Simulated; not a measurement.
# Sc6RhTe, PBE: a self-consistent calculation at fixed positions

Program: an electronic-structure code (development build), plane waves with its own PAW datasets. The cell is a crystal's, with a point defect. It was generated, and needn't be a real material.

## Input

Lengths are in Å, energies in eV and positions fractional. Keys for the starting density, mixing and convergence are left out.

```yaml
crystal:
  lattice:
    - [3.822468, 6.706436, 0.069771]
    - [-3.892263, 6.746732, -0.032064]
    - [0.050639, 0.010826, 3.917341]
  atoms:
    - { symbol: Sc, position: [0.25618, 0.742092, 0.002191] }
    - { symbol: Sc, position: [0.743083, 0.016111, 0.00065] }
    - { symbol: Sc, position: [0.008479, 0.236801, 0.99875] }
    - { symbol: Sc, position: [0.615199, 0.365953, 0.503124] }
    - { symbol: Sc, position: [0.401107, 0.983845, 0.497779] }
    - { symbol: Sc, position: [0.005093, 0.618296, 0.533819] }
    - { symbol: Rh, position: [0.003881, 0.991093, 0.462312] }
    - { symbol: Te, position: [0.656769, 0.677249, 0.980628] }
kpoints:
  mp_grid: { grid: [3, 3, 5], shift: [0.0, 0.5, 0.5] }
magnetization:
  spin_polarized: false
scf:
  occupations: { method: fermi_dirac }
  lower_state_search: "off"
hamiltonian:
  pseudopotentials: { kind: paw }
  xc: pbe
basis:
  ecutwfc: 420
```

## Result

- Free energy: -26200.7852 eV per cell, -3275.0981 eV per atom (its zero depends on the PAW datasets)
- Energy extrapolated to zero smearing: -26200.6012 eV per cell
- Valence electrons: 99
- k-points at the start of the run: 23
- Spin: not polarised

Electrons near each atom are the smooth valence density's integral over a sphere (radii in Å: Sc 1.40, Rh 1.40, Te 1.40). The spheres may overlap, only waves up to 11 Å⁻¹ are summed, and the values aren't ionic charges.

| Atom | Electrons |
|---|---|
| Sc 1 | 9.56 |
| Sc 2 | 9.55 |
| Sc 3 | 9.49 |
| Sc 4 | 9.39 |
| Sc 5 | 9.43 |
| Sc 6 | 9.37 |
| Rh 7 | 16.34 |
| Te 8 | 14.25 |

Long-wave Fourier components of the smooth valence density, as its integral over the cell times exp(-iG·r), in electrons:

| h k l | d, Å | Re | Im |
|---|---|---|---|
| 1 1 0 | 6.726 | 14.3 | -10.1 |
| 0 1 0 | 6.721 | 15.2 | 12.9 |
| 1 0 0 | 6.661 | 11.0 | 11.3 |
| 0 0 1 | 3.916 | -0.96 | -0.09 |
| 1 2 0 | 3.894 | 8.26 | -4.86 |
| 2 1 0 | 3.859 | 6.40 | 2.87 |
| 1 -1 0 | 3.856 | 4.09 | -0.15 |
| 1 0 1 | 3.414 | -8.11 | 6.10 |
| 0 1 -1 | 3.413 | -4.50 | 12.4 |
| 1 1 1 | 3.393 | -5.77 | -14.4 |
| 1 1 -1 | 3.376 | -6.11 | -5.69 |
| 2 2 0 | 3.363 | 7.33 | 11.7 |
| 0 2 0 | 3.361 | 4.79 | -8.53 |
| 0 1 1 | 3.355 | -7.87 | 3.05 |

This state isn't known to be the ground state.
